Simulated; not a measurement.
# Mn2In2Ni4, r2SCAN: a self-consistent calculation at fixed positions

Program: an electronic-structure code (development build), plane waves with its own PAW datasets. The cell is strained, with displaced atoms. It was generated, and needn't be a real material.

## Input

Lengths are in Å, energies in eV and positions fractional. Keys for the starting density, mixing and convergence are left out.

```yaml
crystal:
  lattice:
    - [-3.109377, 6.22424, 3.054758]
    - [3.006698, -0.052607, 3.057294]
    - [3.08477, 3.165156, -0.130679]
  atoms:
    - { symbol: Mn, position: [0.215326, 0.755423, 0.499813] }
    - { symbol: Mn, position: [0.760596, 0.295519, 0.455229] }
    - { symbol: In, position: [0.98358, 0.946004, 0.986796] }
    - { symbol: In, position: [0.510663, 0.500883, 0.014933] }
    - { symbol: Ni, position: [0.136021, 0.389833, 0.247216] }
    - { symbol: Ni, position: [0.639049, 0.873688, 0.247356] }
    - { symbol: Ni, position: [0.359411, 0.098465, 0.734396] }
    - { symbol: Ni, position: [0.86281, 0.572482, 0.746695] }
kpoints:
  mp_grid: { grid: [3, 5, 5], shift: [0.0, 0.5, 0.5] }
magnetization:
  spin_polarized: false
scf:
  occupations: { method: fermi_dirac }
  lower_state_search: "off"
hamiltonian:
  pseudopotentials: { kind: paw }
  xc: r2scan
basis:
  ecutwfc: 500
```

## Result

- Free energy: -42408.0055 eV per cell, -5301.0007 eV per atom (its zero depends on the PAW datasets)
- Energy extrapolated to zero smearing: -42407.7108 eV per cell
- Valence electrons: 128
- k-points at the start of the run: 38
- Spin: not polarised

Electrons near each atom are the smooth valence density's integral over a sphere (radii in Å: Mn 1.40, In 1.40, Ni 1.38). The spheres may overlap, only waves up to 11 Å⁻¹ are summed, and the values aren't ionic charges.

| Atom | Electrons |
|---|---|
| Mn 1 | 14.29 |
| Mn 2 | 14.34 |
| In 3 | 11.70 |
| In 4 | 11.60 |
| Ni 5 | 17.58 |
| Ni 6 | 17.61 |
| Ni 7 | 17.45 |
| Ni 8 | 17.72 |

Long-wave Fourier components of the smooth valence density, as its integral over the cell times exp(-iG·r), in electrons:

| h k l | d, Å | Re | Im |
|---|---|---|---|
| 1 0 0 | 7.171 | 4.43 | 2.25 |
| 1 0 1 | 3.853 | 1.02 | 4.12 |
| 0 1 0 | 3.755 | -5.70 | 2.55 |
| 0 0 1 | 3.707 | -6.34 | -3.43 |
| 0 1 1 | 3.668 | 1.17 | 4.98 |
| 2 0 0 | 3.585 | -14.3 | -2.79 |
| 1 -1 0 | 3.583 | -8.76 | -7.53 |
| 1 1 1 | 3.506 | 7.70 | 3.71 |
| 2 0 1 | 3.150 | -19.2 | 4.08 |
| 1 1 0 | 3.118 | -18.5 | -4.77 |
| 1 -1 -1 | 3.069 | -18.7 | 7.35 |
| 1 0 -1 | 2.922 | -5.36 | 1.07 |
| 2 -1 0 | 2.843 | -6.25 | -1.35 |
| 2 1 1 | 2.802 | -5.83 | 4.98 |

This state isn't known to be the ground state.
